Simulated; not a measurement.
# Ga4Os4, r2SCAN: a self-consistent calculation at fixed positions

Program: an electronic-structure code (development build), plane waves with its own PAW datasets. The cell is a known structure type with other elements put in, at an estimated volume. It was generated, and needn't be a real material.

## Input

Lengths are in Å, energies in eV and positions fractional. Keys for the starting density, mixing and convergence are left out.

```yaml
crystal:
  lattice:
    - [4.790521, 0.0, 0.0]
    - [0.0, 4.790521, 0.0]
    - [0.0, 0.0, 4.790521]
  atoms:
    - { symbol: Ga, position: [0.84, 0.84, 0.84] }
    - { symbol: Ga, position: [0.66, 0.16, 0.34] }
    - { symbol: Ga, position: [0.34, 0.66, 0.16] }
    - { symbol: Ga, position: [0.16, 0.34, 0.66] }
    - { symbol: Os, position: [0.14, 0.14, 0.14] }
    - { symbol: Os, position: [0.36, 0.86, 0.64] }
    - { symbol: Os, position: [0.64, 0.36, 0.86] }
    - { symbol: Os, position: [0.86, 0.64, 0.36] }
kpoints:
  mp_grid: { grid: [4, 4, 4], shift: [0.0, 0.0, 0.0] }
magnetization:
  spin_polarized: false
scf:
  occupations: { method: gaussian, width: 0.0134 }
  lower_state_search: "off"
hamiltonian:
  pseudopotentials: { kind: paw }
  xc: r2scan
basis:
  ecutwfc: 500
```

## Result

- Free energy: -60751.0156 eV per cell, -7593.8770 eV per atom (its zero depends on the PAW datasets)
- Energy extrapolated to zero smearing: -60751.0154 eV per cell
- Valence electrons: 116
- k-points at the start of the run: 11
- Spin: not polarised

Electrons near each atom are the smooth valence density's integral over a sphere (radii in Å: Ga 1.40, Os 1.40). The spheres may overlap, only waves up to 11 Å⁻¹ are summed, and the values aren't ionic charges.

| Atom | Electrons |
|---|---|
| Ga 1 | 12.76 |
| Ga 2 | 12.76 |
| Ga 3 | 12.76 |
| Ga 4 | 12.76 |
| Os 5 | 15.09 |
| Os 6 | 15.09 |
| Os 7 | 15.09 |
| Os 8 | 15.09 |

Long-wave Fourier components of the smooth valence density, as its integral over the cell times exp(-iG·r), in electrons:

| h k l | d, Å | Re | Im |
|---|---|---|---|
| 0 1 1 | 3.387 | 0.00 | -2.54 |
| 0 1 -1 | 3.387 | 0.00 | -2.54 |
| 1 0 1 | 3.387 | 0.00 | -2.54 |
| 1 0 -1 | 3.387 | 0.00 | 2.54 |
| 1 1 0 | 3.387 | 0.00 | -2.54 |
| 1 -1 0 | 3.387 | 0.00 | -2.54 |
| 1 1 1 | 2.766 | 14.0 | -5.70 |
| 1 1 -1 | 2.766 | 14.0 | 5.70 |
| 1 -1 1 | 2.766 | 14.0 | 5.70 |
| 1 -1 -1 | 2.766 | 14.0 | -5.70 |
| 0 0 2 | 2.395 | -18.6 | 0.00 |
| 0 2 0 | 2.395 | -18.6 | 0.00 |
| 2 0 0 | 2.395 | -18.6 | 0.00 |
| 0 1 2 | 2.142 | 0.00 | -0.20 |

This state isn't known to be the ground state.
